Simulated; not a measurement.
# BaF8B2, r2SCAN: a self-consistent calculation at fixed positions

Program: an electronic-structure code (development build), plane waves with its own PAW datasets. The cell is strained, with displaced atoms. It was generated, and needn't be a real material.

## Input

Lengths are in Å, energies in eV and positions fractional. Keys for the starting density, mixing and convergence are left out.

```yaml
crystal:
  lattice:
    - [-0.050733, 5.008857, -0.001254]
    - [6.396579, -2.56774, -0.023955]
    - [1.822795, -0.016835, -4.420988]
  atoms:
    - { symbol: Ba, position: [0.001049, 0.008415, 0.026242] }
    - { symbol: F, position: [0.6125, 0.187069, 0.09715] }
    - { symbol: F, position: [0.388295, 0.816193, 0.910921] }
    - { symbol: F, position: [0.771416, 0.545888, 0.117039] }
    - { symbol: F, position: [0.242797, 0.462151, 0.838379] }
    - { symbol: F, position: [0.363912, 0.215664, 0.494136] }
    - { symbol: F, position: [0.148073, 0.776473, 0.512322] }
    - { symbol: F, position: [0.590759, 0.777298, 0.523825] }
    - { symbol: F, position: [0.841808, 0.252144, 0.446281] }
    - { symbol: B, position: [0.647907, 0.308196, 0.332349] }
    - { symbol: B, position: [0.319908, 0.709647, 0.687596] }
kpoints:
  mp_grid: { grid: [4, 3, 4], shift: [0.0, 0.0, 0.0] }
magnetization:
  spin_polarized: false
scf:
  occupations: { method: methfessel_paxton, width: 0.257 }
  lower_state_search: "off"
hamiltonian:
  pseudopotentials: { kind: paw }
  xc: r2scan
total_charge: 1
basis:
  ecutwfc: 500
```

## Result

- Free energy: -12769.6693 eV per cell, -1160.8790 eV per atom (its zero depends on the PAW datasets)
- Energy extrapolated to zero smearing: -12769.6648 eV per cell
- Valence electrons: 71
- k-points at the start of the run: 26
- Spin: not polarised

Electrons near each atom are the smooth valence density's integral over a sphere (radii in Å: Ba 1.40, F 0.96, B 1.15). The spheres may overlap, only waves up to 11 Å⁻¹ are summed, and the values aren't ionic charges.

| Atom | Electrons |
|---|---|
| Ba 1 | 7.25 |
| F 2 | 6.67 |
| F 3 | 6.76 |
| F 4 | 6.73 |
| F 5 | 6.72 |
| F 6 | 6.81 |
| F 7 | 6.92 |
| F 8 | 6.80 |
| F 9 | 6.95 |
| B 10 | 6.03 |
| B 11 | 6.02 |

Long-wave Fourier components of the smooth valence density, as its integral over the cell times exp(-iG·r), in electrons:

| h k l | d, Å | Re | Im |
|---|---|---|---|
| 0 1 0 | 5.880 | 1.73 | -0.04 |
| 1 -1 0 | 4.639 | -9.07 | -0.66 |
| 1 0 0 | 4.577 | -6.68 | -1.43 |
| 0 1 1 | 4.445 | -11.3 | -1.46 |
| 0 0 1 | 4.414 | -2.10 | -0.88 |
| 1 -1 -1 | 3.470 | 13.3 | -1.22 |
| 1 0 1 | 3.446 | 16.5 | 0.34 |
| 1 -2 0 | 3.115 | 4.46 | 0.17 |
| 1 1 0 | 3.059 | 5.99 | -1.90 |
| 0 2 1 | 3.047 | 16.5 | -1.26 |
| 0 1 -1 | 3.017 | 6.15 | 1.59 |
| 1 -2 -1 | 3.016 | -2.13 | 1.71 |
| 1 -1 1 | 2.981 | -11.9 | 0.91 |
| 1 1 1 | 2.966 | -0.11 | -1.61 |

This state isn't known to be the ground state.
